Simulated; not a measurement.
# Ni2O6Bi2, PBE: a self-consistent calculation at fixed positions

Program: an electronic-structure code (development build), plane waves with its own PAW datasets. The cell is a known structure type with other elements put in, at an estimated volume. It was generated, and needn't be a real material.

## Input

Lengths are in Å, energies in eV and positions fractional. Keys for the starting density, mixing and convergence are left out.

```yaml
crystal:
  lattice:
    - [3.96672412, 0.0, 0.0]
    - [0.0, 3.96672412, 0.0]
    - [0.0, 0.0, 7.93344824]
  atoms:
    - { symbol: Ni, position: [0.0, 0.0, 0.0], spin: 3.0 }
    - { symbol: Ni, position: [0.0, 0.0, 0.5], spin: -3.0 }
    - { symbol: O, position: [0.5, 0.0, 0.0] }
    - { symbol: O, position: [0.5, 0.0, 0.5] }
    - { symbol: O, position: [0.0, 0.5, 0.0] }
    - { symbol: O, position: [0.0, 0.5, 0.5] }
    - { symbol: O, position: [0.0, 0.0, 0.25] }
    - { symbol: O, position: [0.0, 0.0, 0.75] }
    - { symbol: Bi, position: [0.5, 0.5, 0.25] }
    - { symbol: Bi, position: [0.5, 0.5, 0.75] }
kpoints:
  mp_grid: { grid: [5, 5, 3], shift: [0.0, 0.0, 0.5] }
magnetization:
  spin_polarized: true
scf:
  occupations: { method: fermi_dirac, width: 0.0181 }
hamiltonian:
  pseudopotentials: { kind: paw }
  xc: pbe
basis:
  ecutwfc: 420
```

## Result

- Free energy: -39869.8438 eV per cell, -3986.9844 eV per atom (its zero depends on the PAW datasets)
- Energy extrapolated to zero smearing: -39869.8418 eV per cell
- Valence electrons: 102
- k-points at the start of the run: 38 (the crystal's symmetry wasn't imposed)
- Spin: collinear
- Total spin moment of the cell: about -0.3 μB

Electrons near each atom are the smooth valence density's integral over a sphere (radii in Å: Ni 1.38, O 0.95, Bi 1.40). The spheres may overlap, only waves up to 11 Å⁻¹ are summed, and the values aren't ionic charges. The spin moments are the program's own, from other spheres that don't overlap.

| Atom | Electrons | Spin moment, μB |
|---|---|---|
| Ni 1 | 18.08 | -0.17 |
| Ni 2 | 18.08 | -0.17 |
| O 3 | 5.55 | 0.00 |
| O 4 | 5.55 | 0.00 |
| O 5 | 5.55 | 0.00 |
| O 6 | 5.55 | 0.00 |
| O 7 | 5.56 | -0.01 |
| O 8 | 5.56 | -0.01 |
| Bi 9 | 12.31 | 0.00 |
| Bi 10 | 12.31 | 0.00 |

Long-wave Fourier components of the smooth valence density, as the integral over the cell of the density times exp(-iG·r), in electrons:

| h k l | d, Å | Re | Im |
|---|---|---|---|
| 0 0 2 | 3.967 | 20.4 | 0.00 |
| 0 1 0 | 3.967 | 20.4 | 0.00 |
| 1 0 0 | 3.967 | 20.4 | 0.00 |
| 0 1 2 | 2.805 | 31.9 | 0.00 |
| 0 1 -2 | 2.805 | 31.9 | 0.00 |
| 1 0 2 | 2.805 | 31.9 | 0.00 |
| 1 0 -2 | 2.805 | 31.9 | 0.00 |
| 1 1 0 | 2.805 | 31.9 | 0.00 |
| 1 -1 0 | 2.805 | 31.9 | 0.00 |
| 1 1 2 | 2.290 | -9.21 | 0.00 |
| 1 1 -2 | 2.290 | -9.21 | 0.00 |
| 1 -1 2 | 2.290 | -9.21 | 0.00 |
| 1 -1 -2 | 2.290 | -9.21 | 0.00 |
| 0 0 4 | 1.983 | 47.1 | 0.00 |

This state isn't known to be the ground state.
